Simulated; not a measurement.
# BaGa, a composed functional: a self-consistent calculation at fixed positions

Program: an electronic-structure code (development build), plane waves with its own PAW datasets. The system is an isolated atom, molecule or cluster in a periodic box.

## Input

Lengths are in Å, energies in eV and positions fractional. Keys for the starting density, mixing and convergence are left out.

```yaml
crystal:
  lattice:
    - [11.180053, 0.0, 0.0]
    - [0.0, 13.35304, 0.0]
    - [0.0, 0.0, 12.573983]
  atoms:
    - { symbol: Ba, position: [0.907694, 0.966452, 0.194445] }
    - { symbol: Ga, position: [0.726303, 0.83978, 0.342668] }
kpoints:
  mp_grid: { grid: [1, 1, 1], shift: [0.0, 0.0, 0.0] }
magnetization:
  spin_polarized: false
scf:
  occupations: { method: fermi_dirac }
  lower_state_search: "off"
hamiltonian:
  pseudopotentials: { kind: paw }
  xc: { exchange: r2scan, correlation: pbe }
basis:
  ecutwfc: 500
```

## Result

- Free energy: -9748.9364 eV per cell, -4874.4682 eV per atom (its zero depends on the PAW datasets)
- Energy extrapolated to zero smearing: -9748.8114 eV per cell
- Valence electrons: 23
- k-points at the start of the run: 1
- Spin: not polarised

Electrons near each atom are the smooth valence density's integral over a sphere (radii in Å: Ba 1.40, Ga 1.40). The spheres may overlap, only waves up to 11 Å⁻¹ are summed, and the values aren't ionic charges.

| Atom | Electrons |
|---|---|
| Ba 1 | 7.32 |
| Ga 2 | 11.60 |

Long-wave Fourier components of the smooth valence density, as its integral over the cell times exp(-iG·r), in electrons:

| h k l | d, Å | Re | Im |
|---|---|---|---|
| 0 1 0 | 13.353 | 15.7 | 12.8 |
| 0 0 1 | 12.574 | -4.01 | -19.2 |
| 1 0 0 | 11.180 | 5.42 | 17.4 |
| 0 1 1 | 9.154 | 9.67 | -18.6 |
| 0 1 -1 | 9.154 | -11.3 | 7.97 |
| 1 1 0 | 8.572 | -5.67 | 10.8 |
| 1 -1 0 | 8.572 | 17.2 | 11.2 |
| 1 0 1 | 8.355 | 17.9 | -10.2 |
| 1 0 -1 | 8.355 | -11.0 | -0.48 |
| 1 1 1 | 7.083 | 17.2 | 3.34 |
| 1 1 -1 | 7.083 | -1.23 | -5.23 |
| 1 -1 1 | 7.083 | 6.72 | -17.9 |
| 1 -1 -1 | 7.083 | -11.8 | 11.0 |
| 0 2 0 | 6.676 | 1.71 | 13.9 |

This state isn't known to be the ground state.
